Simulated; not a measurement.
# Ba2Pd2, a composed functional: a self-consistent calculation at fixed positions

Program: an electronic-structure code (development build), plane waves with its own PAW datasets. The cell matches entry 9016560 of the Crystallography Open Database, at 1.033 times its volume per atom.

## Input

Lengths are in Å, energies in eV and positions fractional. Keys for the starting density, mixing and convergence are left out.

```yaml
crystal:
  lattice:
    - [6.03921728, 6.98426635, 0.0]
    - [6.03921728, -6.98426635, 0.0]
    - [1.59821442, 0.0, -6.59111583]
  atoms:
    - { symbol: Ba, position: [0.375, 0.625, 0.75] }
    - { symbol: Ba, position: [0.625, 0.375, 0.25] }
    - { symbol: Pd, position: [0.0, 0.0, 0.0] }
    - { symbol: Pd, position: [0.0, 0.0, 0.5] }
kpoints:
  mp_grid: { grid: [2, 2, 3], shift: [0.0, 0.0, 0.5] }
magnetization:
  spin_polarized: false
scf:
  occupations: { method: fermi_dirac, width: 0.0348 }
  lower_state_search: "off"
hamiltonian:
  pseudopotentials: { kind: paw }
  xc: { exchange: rpbe, correlation: lyp }
basis:
  ecutwfc: 420
```

## Result

- Free energy: -25859.1057 eV per cell, -6464.7764 eV per atom (its zero depends on the PAW datasets)
- Energy extrapolated to zero smearing: -25859.0821 eV per cell
- Valence electrons: 56
- k-points at the start of the run: 6
- Spin: not polarised

Electrons near each atom are the smooth valence density's integral over a sphere (radii in Å: Ba 1.40, Pd 1.40). The spheres may overlap, only waves up to 11 Å⁻¹ are summed, and the values aren't ionic charges.

| Atom | Electrons |
|---|---|
| Ba 1 | 7.22 |
| Ba 2 | 7.22 |
| Pd 3 | 16.92 |
| Pd 4 | 16.92 |

Long-wave Fourier components of the smooth valence density, as the integral over the cell of the density times exp(-iG·r), in electrons:

| h k l | d, Å | Re | Im |
|---|---|---|---|
| 0 1 0 | 8.987 | 22.6 | 0.00 |
| 1 0 0 | 8.987 | 22.6 | 0.00 |
| 1 -1 0 | 6.984 | 33.8 | 0.00 |
| 1 1 0 | 5.869 | 46.3 | 0.00 |
| 0 1 1 | 5.841 | -9.58 | 0.00 |
| 1 0 1 | 5.841 | 9.58 | 0.00 |
| 0 1 -1 | 4.909 | 8.58 | 0.00 |
| 1 0 -1 | 4.909 | -8.58 | 0.00 |
| 1 -1 1 | 4.794 | -11.8 | 0.00 |
| 1 -1 -1 | 4.794 | 11.8 | 0.00 |
| 0 2 0 | 4.493 | 29.6 | 0.00 |
| 2 0 0 | 4.493 | 29.6 | 0.00 |
| 1 -2 0 | 4.328 | 36.3 | 0.00 |
| 2 -1 0 | 4.328 | 36.3 | 0.00 |

This state isn't known to be the ground state.
